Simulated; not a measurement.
# Ru2Si2Ga, a composed functional: a self-consistent calculation at fixed positions

Program: an electronic-structure code (development build), plane waves with its own PAW datasets. The cell is a known structure type with other elements put in, at an estimated volume. It was generated, and needn't be a real material.

## Input

Lengths are in Å, energies in eV and positions fractional. Keys for the starting density, mixing and convergence are left out.

```yaml
crystal:
  lattice:
    - [0.0, 3.950482, 0.0]
    - [3.950482, 0.0, 0.0]
    - [1.975241, 1.975241, -4.802348]
  atoms:
    - { symbol: Ru, position: [0.75, 0.25, 0.5] }
    - { symbol: Ru, position: [0.25, 0.75, 0.5] }
    - { symbol: Si, position: [0.375, 0.375, 0.25] }
    - { symbol: Si, position: [0.625, 0.625, 0.75] }
    - { symbol: Ga, position: [0.0, 0.0, 0.0] }
kpoints:
  mp_grid: { grid: [5, 5, 4], shift: [0.5, 0.5, 0.5] }
magnetization:
  spin_polarized: false
scf:
  occupations: { method: fermi_dirac }
  lower_state_search: "off"
hamiltonian:
  pseudopotentials: { kind: paw }
  xc: { exchange: { rpbe: 0.8, pbe: 0.2 }, correlation: lda }
basis:
  ecutwfc: 420
```

## Result

- Free energy: -16993.6302 eV per cell, -3398.7260 eV per atom (its zero depends on the PAW datasets)
- Energy extrapolated to zero smearing: -16993.5739 eV per cell
- Valence electrons: 53
- k-points at the start of the run: 30
- Spin: not polarised

Electrons near each atom are the smooth valence density's integral over a sphere (radii in Å: Ru 1.40, Si 1.40, Ga 1.40). The spheres may overlap, only waves up to 11 Å⁻¹ are summed, and the values aren't ionic charges.

| Atom | Electrons |
|---|---|
| Ru 1 | 15.72 |
| Ru 2 | 15.72 |
| Si 3 | 4.25 |
| Si 4 | 4.25 |
| Ga 5 | 11.75 |

Long-wave Fourier components of the smooth valence density, as its integral over the cell times exp(-iG·r), in electrons:

| h k l | d, Å | Re | Im |
|---|---|---|---|
| 0 0 1 | 4.802 | -15.1 | 0.00 |
| 0 1 0 | 3.654 | 7.49 | 0.00 |
| 0 1 1 | 3.654 | 7.49 | 0.00 |
| 1 0 0 | 3.654 | 7.49 | 0.00 |
| 1 0 1 | 3.654 | 7.49 | 0.00 |
| 1 1 1 | 2.793 | -7.69 | 0.00 |
| 1 -1 0 | 2.793 | -7.69 | 0.00 |
| 0 1 2 | 2.487 | 8.98 | 0.00 |
| 0 1 -1 | 2.487 | 8.98 | 0.00 |
| 1 0 2 | 2.487 | 8.98 | 0.00 |
| 1 0 -1 | 2.487 | 8.98 | 0.00 |
| 1 1 0 | 2.415 | 23.3 | 0.00 |
| 1 1 2 | 2.415 | 23.3 | 0.00 |
| 1 -1 1 | 2.415 | 23.3 | 0.00 |

This state isn't known to be the ground state.
